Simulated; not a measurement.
# Sr2CuO3, r2SCAN +U: a self-consistent calculation at fixed positions

Program: an electronic-structure code (development build), plane waves with its own PAW datasets. The cell is strained, with displaced atoms. It was generated, and needn't be a real material.

## Input

Lengths are in Å, energies in eV and positions fractional. Keys for the starting density, mixing and convergence are left out.

```yaml
crystal:
  lattice:
    - [0.000137, 0.003081, 3.524163]
    - [-0.003633, -3.873192, -0.003458]
    - [6.371058, 1.940947, -1.760103]
  atoms:
    - { symbol: Sr, position: [0.363989, 0.850197, 0.701398] }
    - { symbol: Sr, position: [0.655304, 0.157412, 0.300742] }
    - { symbol: Cu, position: [0.987989, 0.512168, 0.999901] }
    - { symbol: O, position: [0.161922, 0.658924, 0.309256] }
    - { symbol: O, position: [0.818902, 0.332451, 0.68712] }
    - { symbol: O, position: [0.997929, 0.0055, 0.002551] }
kpoints:
  mp_grid: { grid: [5, 5, 3], shift: [0.0, 0.5, 0.0] }
magnetization:
  spin_polarized: true
scf:
  occupations: { method: methfessel_paxton, width: 0.0667 }
hamiltonian:
  pseudopotentials: { kind: paw }
  xc: r2scan
  hubbard:
    projectors: all-electron-ortho-atomic
    sites: [{ species: Cu, l: d, u_eff: 2.24 }]
total_charge: 1
basis:
  ecutwfc: 500
```

## Result

- Free energy: -15461.5923 eV per cell, -2576.9320 eV per atom (its zero depends on the PAW datasets)
- Energy extrapolated to zero smearing: -15461.5921 eV per cell
- Valence electrons: 56
- k-points at the start of the run: 38
- Spin: collinear
- Total spin moment of the cell: about 0.8 μB

Electrons near each atom are the smooth valence density's integral over a sphere (radii in Å: Sr 1.40, Cu 1.40, O 0.95). The spheres may overlap, only waves up to 11 Å⁻¹ are summed, and the values aren't ionic charges. The spin moments are the program's own, from other spheres that don't overlap.

| Atom | Electrons | Spin moment, μB |
|---|---|---|
| Sr 1 | 8.06 | 0.00 |
| Sr 2 | 8.06 | 0.00 |
| Cu 3 | 18.89 | 0.34 |
| O 4 | 5.58 | 0.15 |
| O 5 | 5.58 | 0.14 |
| O 6 | 5.62 | 0.12 |

Eigenvalues of the Hubbard occupation matrices (spin up; spin down):

- Cu 3 3d: 0.83 0.97 1.00 1.00 1.00; 0.53 0.97 0.99 0.99 1.00

Long-wave Fourier components of the smooth valence density, as its integral over the cell times exp(-iG·r), in electrons:

| h k l | d, Å | Re | Im |
|---|---|---|---|
| 0 0 1 | 6.369 | 14.0 | -0.09 |
| 0 1 -1 | 3.708 | -9.49 | 0.90 |
| 0 1 0 | 3.704 | -9.12 | 0.71 |
| 1 0 0 | 3.397 | 18.0 | 1.88 |
| 1 0 -1 | 3.397 | 20.1 | 1.90 |
| 0 0 2 | 3.185 | 4.38 | -0.18 |
| 0 1 -2 | 2.864 | -9.48 | 1.21 |
| 0 1 1 | 2.859 | -9.44 | 1.44 |
| 1 0 1 | 2.712 | 17.3 | -0.08 |
| 1 0 -2 | 2.712 | 17.7 | 0.54 |
| 1 -1 0 | 2.609 | -25.1 | -1.84 |
| 1 1 -1 | 2.604 | -25.1 | -0.01 |
| 1 -1 1 | 2.415 | -4.01 | -1.78 |
| 1 -1 -1 | 2.413 | -4.10 | -1.72 |

This state isn't known to be the ground state.
